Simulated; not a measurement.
# O4Rb2Ce2, revPBE: a self-consistent calculation at fixed positions

Program: an electronic-structure code (development build), plane waves with its own PAW datasets. The cell is disordered. It was generated, and needn't be a real material.

## Input

Lengths are in Å, energies in eV and positions fractional. Keys for the starting density, mixing and convergence are left out.

```yaml
crystal:
  lattice:
    - [5.539891, 0.100075, -0.544025]
    - [0.965996, 5.017775, 0.675957]
    - [0.129883, -0.027785, 5.460714]
  atoms:
    - { symbol: O, position: [0.196418, 0.185219, 0.300598] }
    - { symbol: O, position: [0.672829, 0.901582, 0.158413] }
    - { symbol: O, position: [0.876704, 0.679512, 0.356026] }
    - { symbol: O, position: [0.601099, 0.73808, 0.523149] }
    - { symbol: Rb, position: [0.26496, 0.767214, 0.105445] }
    - { symbol: Rb, position: [0.816591, 0.123594, 0.507311] }
    - { symbol: Ce, position: [0.805024, 0.482108, 0.962202] }
    - { symbol: Ce, position: [0.276529, 0.408833, 0.650608] }
kpoints:
  mp_grid: { grid: [4, 4, 4], shift: [0.0, 0.0, 0.0] }
magnetization:
  spin_polarized: false
scf:
  occupations: { method: gaussian, width: 0.0983 }
  lower_state_search: "off"
hamiltonian:
  pseudopotentials: { kind: paw }
  xc: revpbe
basis:
  ecutwfc: 420
```

## Result

- Free energy: -21976.9765 eV per cell, -2747.1221 eV per atom (its zero depends on the PAW datasets)
- Energy extrapolated to zero smearing: -21976.9349 eV per cell
- Valence electrons: 66
- k-points at the start of the run: 36
- Spin: not polarised

Electrons near each atom are the smooth valence density's integral over a sphere (radii in Å: O 0.95, Rb 1.40, Ce 1.40). The spheres may overlap, only waves up to 11 Å⁻¹ are summed, and the values aren't ionic charges.

| Atom | Electrons |
|---|---|
| O 1 | 5.54 |
| O 2 | 5.50 |
| O 3 | 5.53 |
| O 4 | 5.48 |
| Rb 5 | 7.63 |
| Rb 6 | 7.66 |
| Ce 7 | 9.41 |
| Ce 8 | 9.43 |

Long-wave Fourier components of the smooth valence density, as its integral over the cell times exp(-iG·r), in electrons:

| h k l | d, Å | Re | Im |
|---|---|---|---|
| 1 0 0 | 5.436 | 2.32 | 5.78 |
| 0 0 1 | 5.387 | -5.79 | -8.37 |
| 0 1 0 | 5.004 | -5.74 | 5.02 |
| 1 1 0 | 4.122 | -9.60 | -3.37 |
| 1 0 -1 | 4.038 | -1.31 | 2.46 |
| 0 1 1 | 3.971 | 4.02 | -5.47 |
| 1 0 1 | 3.646 | 1.47 | -3.89 |
| 0 1 -1 | 3.423 | -8.99 | 13.0 |
| 1 -1 0 | 3.357 | 4.74 | 7.19 |
| 1 1 1 | 3.347 | 0.39 | 0.13 |
| 1 1 -1 | 3.206 | 5.96 | -10.1 |
| 1 -1 -1 | 3.083 | -8.17 | -7.80 |
| 2 0 0 | 2.718 | -16.5 | 1.02 |
| 0 0 2 | 2.694 | 4.48 | -4.10 |

This state isn't known to be the ground state.
